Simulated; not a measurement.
# Li2Pt8Mn2As2, PBE: a self-consistent calculation at fixed positions

Program: an electronic-structure code (development build), plane waves with its own PAW datasets. The cell is a crystal's, with a point defect. It was generated, and needn't be a real material.

## Input

Lengths are in Å, energies in eV and positions fractional. Keys for the starting density, mixing and convergence are left out.

```yaml
crystal:
  lattice:
    - [3.24638, 5.021729, 0.011464]
    - [3.383254, -5.111978, 0.006501]
    - [-0.019832, -0.003612, -7.340576]
  atoms:
    - { symbol: Li, position: [0.652191, 0.335109, 0.748289] }
    - { symbol: Li, position: [0.327742, 0.648438, 0.248944] }
    - { symbol: Pt, position: [0.022698, 0.003673, 0.999326] }
    - { symbol: Mn, position: [0.990752, 0.010082, 0.502476] }
    - { symbol: As, position: [0.350169, 0.630436, 0.747261] }
    - { symbol: As, position: [0.639138, 0.365055, 0.25082] }
    - { symbol: Pt, position: [0.714438, 0.753137, 0.746437] }
    - { symbol: Pt, position: [0.279447, 0.23173, 0.248719] }
    - { symbol: Pt, position: [0.762056, 0.712508, 0.255155] }
    - { symbol: Mn, position: [0.230894, 0.276657, 0.750682] }
    - { symbol: Pt, position: [0.237872, 0.747042, 0.966993] }
    - { symbol: Pt, position: [0.747378, 0.223908, 0.469612] }
    - { symbol: Pt, position: [0.7465, 0.247961, 0.033638] }
    - { symbol: Pt, position: [0.245063, 0.7579, 0.529028] }
kpoints:
  mp_grid: { grid: [4, 3, 3], shift: [0.5, 0.5, 0.0] }
magnetization:
  spin_polarized: false
scf:
  occupations: { method: fermi_dirac }
  lower_state_search: "off"
hamiltonian:
  pseudopotentials: { kind: paw }
  xc: pbe
basis:
  ecutwfc: 420
```

## Result

- Free energy: -118084.2720 eV per cell, -8434.5909 eV per atom (its zero depends on the PAW datasets)
- Energy extrapolated to zero smearing: -118084.0305 eV per cell
- Valence electrons: 210
- k-points at the start of the run: 18
- Spin: not polarised

Electrons near each atom are the smooth valence density's integral over a sphere (radii in Å: Li 1.40, Pt 1.40, Mn 1.40, As 1.40). The spheres may overlap, only waves up to 11 Å⁻¹ are summed, and the values aren't ionic charges.

| Atom | Electrons |
|---|---|
| Li 1 | 3.44 |
| Li 2 | 3.49 |
| Pt 3 | 17.29 |
| Mn 4 | 14.74 |
| As 5 | 17.31 |
| As 6 | 17.91 |
| Pt 7 | 17.38 |
| Pt 8 | 17.54 |
| Pt 9 | 17.48 |
| Mn 10 | 14.82 |
| Pt 11 | 17.46 |
| Pt 12 | 17.30 |
| Pt 13 | 17.40 |
| Pt 14 | 17.32 |

Long-wave Fourier components of the smooth valence density, as its integral over the cell times exp(-iG·r), in electrons:

| h k l | d, Å | Re | Im |
|---|---|---|---|
| 0 0 1 | 7.340 | 1.30 | -2.35 |
| 0 1 0 | 5.617 | 7.64 | 0.59 |
| 1 0 0 | 5.479 | 7.25 | -0.07 |
| 1 -1 0 | 5.066 | 17.1 | -1.96 |
| 0 1 -1 | 4.469 | 26.5 | -0.41 |
| 0 1 1 | 4.452 | -28.6 | -1.04 |
| 1 0 -1 | 4.401 | -23.0 | -4.51 |
| 1 0 1 | 4.380 | 27.4 | -2.48 |
| 1 -1 -1 | 4.171 | 34.6 | -3.85 |
| 1 -1 1 | 4.167 | -32.8 | -6.11 |
| 0 0 2 | 3.670 | -5.13 | -0.38 |
| 1 1 0 | 3.314 | 48.6 | -0.17 |
| 0 1 -2 | 3.078 | 43.4 | -0.91 |
| 0 1 2 | 3.067 | 41.3 | -0.72 |

This state isn't known to be the ground state.
